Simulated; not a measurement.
# O8W2Co2, r2SCAN: a self-consistent calculation at fixed positions

Program: an electronic-structure code (development build), plane waves with its own PAW datasets. The cell matches entry 8103677 of the Crystallography Open Database, at 0.997 times its volume per atom.

## Input

Lengths are in Å, energies in eV and positions fractional. Keys for the starting density, mixing and convergence are left out.

```yaml
crystal:
  lattice:
    - [4.664373, 0.0, 0.0]
    - [0.0, 5.680691, 0.0]
    - [0.0, 0.0, 4.945746]
  atoms:
    - { symbol: O, position: [0.254, 0.3757, 0.3939] }
    - { symbol: O, position: [0.746, 0.3757, 0.1061] }
    - { symbol: O, position: [0.746, 0.6243, 0.6061] }
    - { symbol: O, position: [0.254, 0.6243, 0.8939] }
    - { symbol: W, position: [0.0, 0.1773, 0.25] }
    - { symbol: W, position: [0.0, 0.8227, 0.75] }
    - { symbol: O, position: [0.2176, 0.108, 0.9321] }
    - { symbol: O, position: [0.7824, 0.108, 0.5679] }
    - { symbol: O, position: [0.7824, 0.892, 0.0679] }
    - { symbol: O, position: [0.2176, 0.892, 0.4321] }
    - { symbol: Co, position: [0.5, 0.6712, 0.25] }
    - { symbol: Co, position: [0.5, 0.3288, 0.75] }
kpoints:
  mp_grid: { grid: [4, 3, 4], shift: [0.0, 0.0, 0.5] }
magnetization:
  spin_polarized: false
scf:
  occupations: { method: methfessel_paxton, width: 0.0241 }
  lower_state_search: "off"
hamiltonian:
  pseudopotentials: { kind: paw }
  xc: r2scan
basis:
  ecutwfc: 500
```

## Result

- Free energy: -35606.1914 eV per cell, -2967.1826 eV per atom (its zero depends on the PAW datasets)
- Energy extrapolated to zero smearing: -35606.1911 eV per cell
- Valence electrons: 110
- k-points at the start of the run: 16
- Spin: not polarised

Electrons near each atom are the smooth valence density's integral over a sphere (radii in Å: O 0.95, W 1.40, Co 1.39). The spheres may overlap, only waves up to 11 Å⁻¹ are summed, and the values aren't ionic charges.

| Atom | Electrons |
|---|---|
| O 1 | 5.80 |
| O 2 | 5.80 |
| O 3 | 5.80 |
| O 4 | 5.80 |
| W 5 | 13.66 |
| W 6 | 13.66 |
| O 7 | 5.82 |
| O 8 | 5.82 |
| O 9 | 5.82 |
| O 10 | 5.82 |
| Co 11 | 16.45 |
| Co 12 | 16.45 |

Long-wave Fourier components of the smooth valence density, as its integral over the cell times exp(-iG·r), in electrons:

| h k l | d, Å | Re | Im |
|---|---|---|---|
| 0 1 0 | 5.681 | -3.11 | 0.00 |
| 1 0 0 | 4.664 | -5.22 | 0.00 |
| 0 1 1 | 3.730 | 4.91 | 0.00 |
| 0 1 -1 | 3.730 | -4.91 | 0.00 |
| 1 1 0 | 3.605 | 23.6 | 0.00 |
| 1 -1 0 | 3.605 | 23.6 | 0.00 |
| 1 1 1 | 2.913 | -32.9 | 0.00 |
| 1 1 -1 | 2.913 | 32.7 | 0.00 |
| 1 -1 1 | 2.913 | 32.9 | 0.00 |
| 1 -1 -1 | 2.913 | -32.7 | 0.00 |
| 0 2 0 | 2.840 | -17.8 | 0.00 |
| 0 0 2 | 2.473 | -19.8 | 0.00 |
| 0 2 1 | 2.463 | -11.8 | 0.00 |
| 0 2 -1 | 2.463 | 11.8 | 0.00 |

This state isn't known to be the ground state.
